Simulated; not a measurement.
# Ir8Ge16Tb8, PBE: a self-consistent calculation at fixed positions

Program: an electronic-structure code (development build), plane waves with its own PAW datasets. The cell is a slab in vacuum. It was generated, and needn't be a real material.

## Input

Lengths are in Å, energies in eV and positions fractional. Keys for the starting density, mixing and convergence are left out.

```yaml
crystal:
  lattice:
    - [8.7314, 0.0, 0.0]
    - [-0.008511, -4.108594, 0.0]
    - [0.0, 0.0, 31.80917229]
  atoms:
    - { symbol: Ir, position: [0.369218, 0.573242, 0.26721852] }
    - { symbol: Ir, position: [0.846851, 0.13466, 0.51416188] }
    - { symbol: Ir, position: [0.86467, 0.096861, 0.37762604] }
    - { symbol: Ir, position: [0.349074, 0.626677, 0.6244481] }
    - { symbol: Ir, position: [0.349524, 0.108295, 0.37584229] }
    - { symbol: Ir, position: [0.858339, 0.602329, 0.62064515] }
    - { symbol: Ir, position: [0.855525, 0.604243, 0.27724389] }
    - { symbol: Ir, position: [0.352112, 0.118818, 0.52301212] }
    - { symbol: Ge, position: [0.454563, 0.608428, 0.35668913] }
    - { symbol: Ge, position: [0.960301, 0.091159, 0.597861] }
    - { symbol: Ge, position: [0.968977, 0.10768, 0.30030346] }
    - { symbol: Ge, position: [0.446125, 0.59241, 0.55033984] }
    - { symbol: Ge, position: [0.269303, 0.115504, 0.30297123] }
    - { symbol: Ge, position: [0.765968, 0.605241, 0.5501372] }
    - { symbol: Ge, position: [0.768839, 0.608223, 0.34989876] }
    - { symbol: Ge, position: [0.266069, 0.139556, 0.5940766] }
    - { symbol: Ge, position: [0.106037, 0.122726, 0.48461661] }
    - { symbol: Ge, position: [0.616318, 0.620426, 0.72877162] }
    - { symbol: Ge, position: [0.106949, 0.10316, 0.41269522] }
    - { symbol: Ge, position: [0.596189, 0.620375, 0.65707212] }
    - { symbol: Tb, position: [0.888581, 0.608512, 0.44808619] }
    - { symbol: Tb, position: [0.358132, 0.108639, 0.68789313] }
    - { symbol: Tb, position: [0.347639, 0.584508, 0.45223803] }
    - { symbol: Tb, position: [0.853887, 0.090897, 0.6902491] }
    - { symbol: Ge, position: [0.616507, 0.135013, 0.49123074] }
    - { symbol: Ge, position: [0.112146, 0.615476, 0.73278148] }
    - { symbol: Ge, position: [0.608519, 0.094392, 0.41111981] }
    - { symbol: Ge, position: [0.111682, 0.616759, 0.65698936] }
    - { symbol: Tb, position: [0.622643, 0.099248, 0.30453522] }
    - { symbol: Tb, position: [0.103183, 0.617234, 0.55163698] }
    - { symbol: Tb, position: [0.108779, 0.604155, 0.3420039] }
    - { symbol: Tb, position: [0.604237, 0.150884, 0.58975422] }
kpoints:
  mp_grid: { grid: [2, 5, 1], shift: [0.5, 0.0, 0.0] }
magnetization:
  spin_polarized: false
scf:
  occupations: { method: fermi_dirac }
  lower_state_search: "off"
hamiltonian:
  pseudopotentials: { kind: paw }
  xc: pbe
efield:
  axis: 3
  dipole_correction: true
basis:
  ecutwfc: 420
```

## Result

- Free energy: -243723.0021 eV per cell, -7616.3438 eV per atom (its zero depends on the PAW datasets)
- Energy extrapolated to zero smearing: -243719.7948 eV per cell
- Valence electrons: 512
- k-points at the start of the run: 5
- Spin: not polarised

Electrons near each atom are the smooth valence density's integral over a sphere (radii in Å: Ir 1.40, Ge 1.40, Tb 1.40). The spheres may overlap, only waves up to 11 Å⁻¹ are summed, and the values aren't ionic charges.

| Atom | Electrons |
|---|---|
| Ir 1 | 15.80 |
| Ir 2 | 16.48 |
| Ir 3 | 16.37 |
| Ir 4 | 16.51 |
| Ir 5 | 16.44 |
| Ir 6 | 16.44 |
| Ir 7 | 16.09 |
| Ir 8 | 16.45 |
| Ge 9 | 13.41 |
| Ge 10 | 13.52 |
| Ge 11 | 13.46 |
| Ge 12 | 13.64 |
| Ge 13 | 13.41 |
| Ge 14 | 13.55 |
| Ge 15 | 13.57 |
| Ge 16 | 13.69 |
| Ge 17 | 13.48 |
| Ge 18 | 12.83 |
| Ge 19 | 13.50 |
| Ge 20 | 13.42 |
| Tb 21 | 16.94 |
| Tb 22 | 16.96 |
| Tb 23 | 16.90 |
| Tb 24 | 16.89 |
| Ge 25 | 13.53 |
| Ge 26 | 12.73 |
| Ge 27 | 13.10 |
| Ge 28 | 13.37 |
| Tb 29 | 16.98 |
| Tb 30 | 17.11 |
| Tb 31 | 17.13 |
| Tb 32 | 17.20 |

Long-wave Fourier components of the smooth valence density, as the integral over the cell of the density times exp(-iG·r), in electrons:

| h k l | d, Å | Re | Im |
|---|---|---|---|
| 0 0 1 | 31.809 | -333 | -13.7 |
| 0 0 2 | 15.905 | 11.1 | -3.70 |
| 0 0 3 | 10.603 | 114 | 36.4 |
| 1 0 0 | 8.731 | 5.26 | -4.18 |
| 1 0 1 | 8.420 | -3.54 | -0.67 |
| 1 0 -1 | 8.420 | -5.65 | 7.03 |
| 0 0 4 | 7.952 | -23.5 | -45.0 |
| 1 0 2 | 7.654 | 0.31 | 5.62 |
| 1 0 -2 | 7.654 | 4.34 | -9.59 |
| 1 0 3 | 6.740 | 0.49 | -4.96 |
| 1 0 -3 | 6.740 | -0.45 | 7.17 |
| 0 0 5 | 6.362 | -51.3 | 22.7 |
| 1 0 4 | 5.879 | 3.90 | 2.91 |
| 1 0 -4 | 5.879 | -2.43 | 1.38 |

This state isn't known to be the ground state. Spin polarisation was switched off, and a magnetic state may lie much lower.
